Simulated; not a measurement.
# Hg4La2, PBE: a self-consistent calculation at fixed positions

Program: an electronic-structure code (development build), plane waves with its own PAW datasets. The cell is a known structure type with other elements put in, at an estimated volume. It was generated, and needn't be a real material.

## Input

Lengths are in Å, energies in eV and positions fractional. Keys for the starting density, mixing and convergence are left out.

```yaml
crystal:
  lattice:
    - [-2.567822, 4.180878, 4.254448]
    - [5.135644, 0.0, 0.0]
    - [2.567822, 4.180878, -4.254448]
  atoms:
    - { symbol: Hg, position: [0.221, 0.164, 0.893] }
    - { symbol: Hg, position: [0.607, 0.164, 0.279] }
    - { symbol: Hg, position: [0.779, 0.836, 0.107] }
    - { symbol: Hg, position: [0.393, 0.836, 0.721] }
    - { symbol: La, position: [0.794, 0.544, 0.706] }
    - { symbol: La, position: [0.206, 0.456, 0.294] }
kpoints:
  mp_grid: { grid: [3, 4, 3], shift: [0.5, 0.5, 0.5] }
magnetization:
  spin_polarized: false
scf:
  occupations: { method: fermi_dirac }
  lower_state_search: "off"
hamiltonian:
  pseudopotentials: { kind: paw }
  xc: pbe
basis:
  ecutwfc: 420
```

## Result

- Free energy: -67756.5755 eV per cell, -11292.7626 eV per atom (its zero depends on the PAW datasets)
- Energy extrapolated to zero smearing: -67756.4775 eV per cell
- Valence electrons: 102
- k-points at the start of the run: 12
- Spin: not polarised

Electrons near each atom are the smooth valence density's integral over a sphere (radii in Å: Hg 1.40, La 1.40). The spheres may overlap, only waves up to 11 Å⁻¹ are summed, and the values aren't ionic charges.

| Atom | Electrons |
|---|---|
| Hg 1 | 18.58 |
| Hg 2 | 18.58 |
| Hg 3 | 18.58 |
| Hg 4 | 18.58 |
| La 5 | 8.08 |
| La 6 | 8.08 |

Long-wave Fourier components of the smooth valence density, as its integral over the cell times exp(-iG·r), in electrons:

| h k l | d, Å | Re | Im |
|---|---|---|---|
| 0 0 1 | 5.964 | 16.8 | 0.00 |
| 1 0 0 | 5.964 | -16.8 | 0.00 |
| 0 1 0 | 4.397 | 20.3 | 0.00 |
| 1 -1 -1 | 4.397 | 20.3 | 0.00 |
| 1 0 -1 | 4.254 | -18.8 | 0.00 |
| 1 0 1 | 4.181 | 34.6 | 0.00 |
| 0 1 -1 | 3.050 | 19.9 | 0.00 |
| 1 1 0 | 3.050 | -19.9 | 0.00 |
| 1 -1 -2 | 3.050 | 19.9 | 0.00 |
| 2 -1 -1 | 3.050 | -19.9 | 0.00 |
| 0 1 2 | 3.030 | 27.2 | 0.00 |
| 1 1 1 | 3.030 | 27.2 | 0.00 |
| 1 -1 1 | 3.030 | 27.2 | 0.00 |
| 2 -1 0 | 3.030 | 27.2 | 0.00 |

This state isn't known to be the ground state.
